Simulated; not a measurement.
# YAg2In, PBE: a self-consistent calculation at fixed positions

Program: an electronic-structure code (development build), plane waves with its own PAW datasets. The cell is a known structure type with other elements put in, at an estimated volume. It was generated, and needn't be a real material.

## Input

Lengths are in Å, energies in eV and positions fractional. Keys for the starting density, mixing and convergence are left out.

```yaml
crystal:
  lattice:
    - [0.0, 3.488074, 3.488074]
    - [3.488074, 0.0, 3.488074]
    - [3.488074, 3.488074, 0.0]
  atoms:
    - { symbol: "Y", position: [0.0, 0.0, 0.0] }
    - { symbol: Ag, position: [0.25, 0.25, 0.25] }
    - { symbol: Ag, position: [0.75, 0.75, 0.75] }
    - { symbol: In, position: [0.5, 0.5, 0.5] }
kpoints:
  mp_grid: { grid: [5, 5, 5], shift: [0.0, 0.0, 0.0] }
magnetization:
  spin_polarized: false
scf:
  occupations: { method: fermi_dirac, width: 0.1063 }
  lower_state_search: "off"
hamiltonian:
  pseudopotentials: { kind: paw }
  xc: pbe
basis:
  ecutwfc: 420
```

## Result

- Free energy: -24629.1896 eV per cell, -6157.2974 eV per atom (its zero depends on the PAW datasets)
- Energy extrapolated to zero smearing: -24629.1628 eV per cell
- Valence electrons: 62
- k-points at the start of the run: 10
- Spin: not polarised

Electrons near each atom are the smooth valence density's integral over a sphere (radii in Å: Y 1.40, Ag 1.40, In 1.40). The spheres may overlap, only waves up to 11 Å⁻¹ are summed, and the values aren't ionic charges.

| Atom | Electrons |
|---|---|
| Y 1 | 8.89 |
| Ag 2 | 18.13 |
| Ag 3 | 18.13 |
| In 4 | 11.48 |

Long-wave Fourier components of the smooth valence density, as the integral over the cell of the density times exp(-iG·r), in electrons:

| h k l | d, Å | Re | Im |
|---|---|---|---|
| 0 0 1 | 4.028 | -2.45 | 0.00 |
| 0 1 0 | 4.028 | -2.45 | 0.00 |
| 1 0 0 | 4.028 | -2.45 | 0.00 |
| 1 1 1 | 4.028 | -2.45 | 0.00 |
| 0 1 1 | 3.488 | -13.2 | 0.00 |
| 1 0 1 | 3.488 | -13.2 | 0.00 |
| 1 1 0 | 3.488 | -13.2 | 0.00 |
| 0 1 -1 | 2.466 | 31.5 | 0.00 |
| 1 0 -1 | 2.466 | 31.5 | 0.00 |
| 1 1 2 | 2.466 | 31.5 | 0.00 |
| 1 2 1 | 2.466 | 31.5 | 0.00 |
| 1 -1 0 | 2.466 | 31.5 | 0.00 |
| 2 1 1 | 2.466 | 31.5 | 0.00 |
| 0 1 2 | 2.103 | -1.92 | 0.00 |

This state isn't known to be the ground state.
